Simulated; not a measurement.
# O4Na2Fe2, PBE: a self-consistent calculation at fixed positions

Program: an electronic-structure code (development build), plane waves with its own PAW datasets. The cell is a known structure type with other elements put in, at an estimated volume. It was generated, and needn't be a real material.

## Input

Lengths are in Å, energies in eV and positions fractional. Keys for the starting density, mixing and convergence are left out.

```yaml
crystal:
  lattice:
    - [2.83067455, 0.0, 0.0]
    - [0.0, 6.27520724, 0.0]
    - [0.0, 0.0, 4.73759342]
  atoms:
    - { symbol: O, position: [0.25, 0.172, 0.75] }
    - { symbol: O, position: [0.75, 0.828, 0.25] }
    - { symbol: Na, position: [0.25, 0.133, 0.25] }
    - { symbol: Na, position: [0.75, 0.867, 0.75] }
    - { symbol: O, position: [0.25, 0.582, 0.75] }
    - { symbol: O, position: [0.75, 0.418, 0.25] }
    - { symbol: Fe, position: [0.25, 0.6265, 0.25] }
    - { symbol: Fe, position: [0.75, 0.3735, 0.75] }
kpoints:
  mp_grid: { grid: [6, 3, 4], shift: [0.0, 0.5, 0.5] }
magnetization:
  spin_polarized: false
scf:
  occupations: { method: gaussian, width: 0.0202 }
  lower_state_search: "off"
hamiltonian:
  pseudopotentials: { kind: paw }
  xc: pbe
basis:
  ecutwfc: 420
```

## Result

- Free energy: -14202.8300 eV per cell, -1775.3538 eV per atom (its zero depends on the PAW datasets)
- Energy extrapolated to zero smearing: -14202.8272 eV per cell
- Valence electrons: 74
- k-points at the start of the run: 16
- Spin: not polarised

Electrons near each atom are the smooth valence density's integral over a sphere (radii in Å: O 0.95, Na 1.40, Fe 1.40). The spheres may overlap, only waves up to 11 Å⁻¹ are summed, and the values aren't ionic charges.

| Atom | Electrons |
|---|---|
| O 1 | 5.67 |
| O 2 | 5.67 |
| Na 3 | 8.56 |
| Na 4 | 8.56 |
| O 5 | 5.64 |
| O 6 | 5.64 |
| Fe 7 | 16.37 |
| Fe 8 | 16.37 |

Long-wave Fourier components of the smooth valence density, as the integral over the cell of the density times exp(-iG·r), in electrons:

| h k l | d, Å | Re | Im |
|---|---|---|---|
| 0 1 0 | 6.275 | -13.9 | 0.00 |
| 0 1 1 | 3.781 | 11.2 | 0.00 |
| 0 1 -1 | 3.781 | -11.2 | 0.00 |
| 0 2 0 | 3.138 | -2.30 | 0.00 |
| 0 2 1 | 2.616 | -19.6 | 0.00 |
| 0 2 -1 | 2.616 | 19.6 | 0.00 |
| 1 1 0 | 2.580 | 2.34 | 0.00 |
| 1 -1 0 | 2.580 | -2.34 | 0.00 |
| 1 0 1 | 2.430 | -16.8 | 0.00 |
| 1 0 -1 | 2.430 | 16.8 | 0.00 |
| 0 0 2 | 2.369 | -46.1 | 0.00 |
| 1 1 1 | 2.266 | 2.64 | 0.00 |
| 1 1 -1 | 2.266 | -2.64 | 0.00 |
| 1 -1 1 | 2.266 | 2.64 | 0.00 |

This state isn't known to be the ground state. Spin polarisation was switched off, and a magnetic state may lie much lower.
